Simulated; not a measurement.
# K4Zn2Ag2Ga8, a composed functional: a self-consistent calculation at fixed positions

Program: an electronic-structure code (development build), plane waves with its own PAW datasets. The cell is a known structure type with other elements put in, then strained and with its atoms displaced. It was generated, and needn't be a real material.

## Input

Lengths are in Å, energies in eV and positions fractional. Keys for the starting density, mixing and convergence are left out.

```yaml
crystal:
  lattice:
    - [-5.862266, -0.130971, -0.032658]
    - [2.993828, 0.134786, 10.438152]
    - [3.077046, 6.427908, 0.056546]
  atoms:
    - { symbol: K, position: [0.201148, 0.378938, 0.760535] }
    - { symbol: K, position: [0.559754, 0.116231, 0.740328] }
    - { symbol: K, position: [0.808187, 0.617321, 0.2347] }
    - { symbol: K, position: [0.444615, 0.880651, 0.245732] }
    - { symbol: Zn, position: [0.64957, 0.256897, 0.250557] }
    - { symbol: Zn, position: [0.372944, 0.754282, 0.736896] }
    - { symbol: Ag, position: [0.113787, 0.246166, 0.248218] }
    - { symbol: Ag, position: [0.867535, 0.736231, 0.751556] }
    - { symbol: Ga, position: [0.812368, 0.119705, 0.424052] }
    - { symbol: Ga, position: [0.291902, 0.139108, 0.075466] }
    - { symbol: Ga, position: [0.788414, 0.36977, 0.045096] }
    - { symbol: Ga, position: [0.610687, 0.38103, 0.455658] }
    - { symbol: Ga, position: [0.100704, 0.86836, 0.554299] }
    - { symbol: Ga, position: [0.719503, 0.859346, 0.952166] }
    - { symbol: Ga, position: [0.228281, 0.631846, 0.952114] }
    - { symbol: Ga, position: [0.454178, 0.622139, 0.5545] }
kpoints:
  mp_grid: { grid: [4, 2, 3], shift: [0.0, 0.5, 0.5] }
magnetization:
  spin_polarized: false
scf:
  occupations: { method: fermi_dirac, width: 0.0397 }
  lower_state_search: "off"
hamiltonian:
  pseudopotentials: { kind: paw }
  xc: { exchange: r2scan, correlation: pbesol }
basis:
  ecutwfc: 500
```

## Result

- Free energy: -58421.9459 eV per cell, -3651.3716 eV per atom (its zero depends on the PAW datasets)
- Energy extrapolated to zero smearing: -58421.9270 eV per cell
- Valence electrons: 202
- k-points at the start of the run: 12
- Spin: not polarised

Electrons near each atom are the smooth valence density's integral over a sphere (radii in Å: K 1.40, Zn 1.40, Ag 1.40, Ga 1.40). The spheres may overlap, only waves up to 11 Å⁻¹ are summed, and the values aren't ionic charges.

| Atom | Electrons |
|---|---|
| K 1 | 7.92 |
| K 2 | 7.89 |
| K 3 | 7.92 |
| K 4 | 7.91 |
| Zn 5 | 12.64 |
| Zn 6 | 12.23 |
| Ag 7 | 18.26 |
| Ag 8 | 18.40 |
| Ga 9 | 12.31 |
| Ga 10 | 12.24 |
| Ga 11 | 12.18 |
| Ga 12 | 11.95 |
| Ga 13 | 12.08 |
| Ga 14 | 12.18 |
| Ga 15 | 12.09 |
| Ga 16 | 12.11 |

Long-wave Fourier components of the smooth valence density, as its integral over the cell times exp(-iG·r), in electrons:

| h k l | d, Å | Re | Im |
|---|---|---|---|
| 0 1 0 | 10.421 | -2.84 | 0.93 |
| 0 0 1 | 6.357 | 0.73 | -2.52 |
| 0 1 1 | 5.458 | -58.9 | -4.55 |
| 0 1 -1 | 5.397 | 56.0 | 3.26 |
| 1 -1 -1 | 5.260 | -3.23 | -0.83 |
| 1 0 -1 | 5.220 | -2.53 | -3.13 |
| 0 2 0 | 5.210 | -55.9 | -2.15 |
| 1 -1 0 | 5.079 | -2.24 | -0.91 |
| 1 0 0 | 5.068 | -5.38 | 10.1 |
| 1 -2 -1 | 4.303 | 13.9 | 5.01 |
| 1 1 -1 | 4.238 | -13.4 | 0.60 |
| 1 -2 0 | 4.189 | 6.67 | -4.69 |
| 1 1 0 | 4.169 | 9.84 | -1.93 |
| 0 2 1 | 4.055 | -6.91 | -0.12 |

This state isn't known to be the ground state.
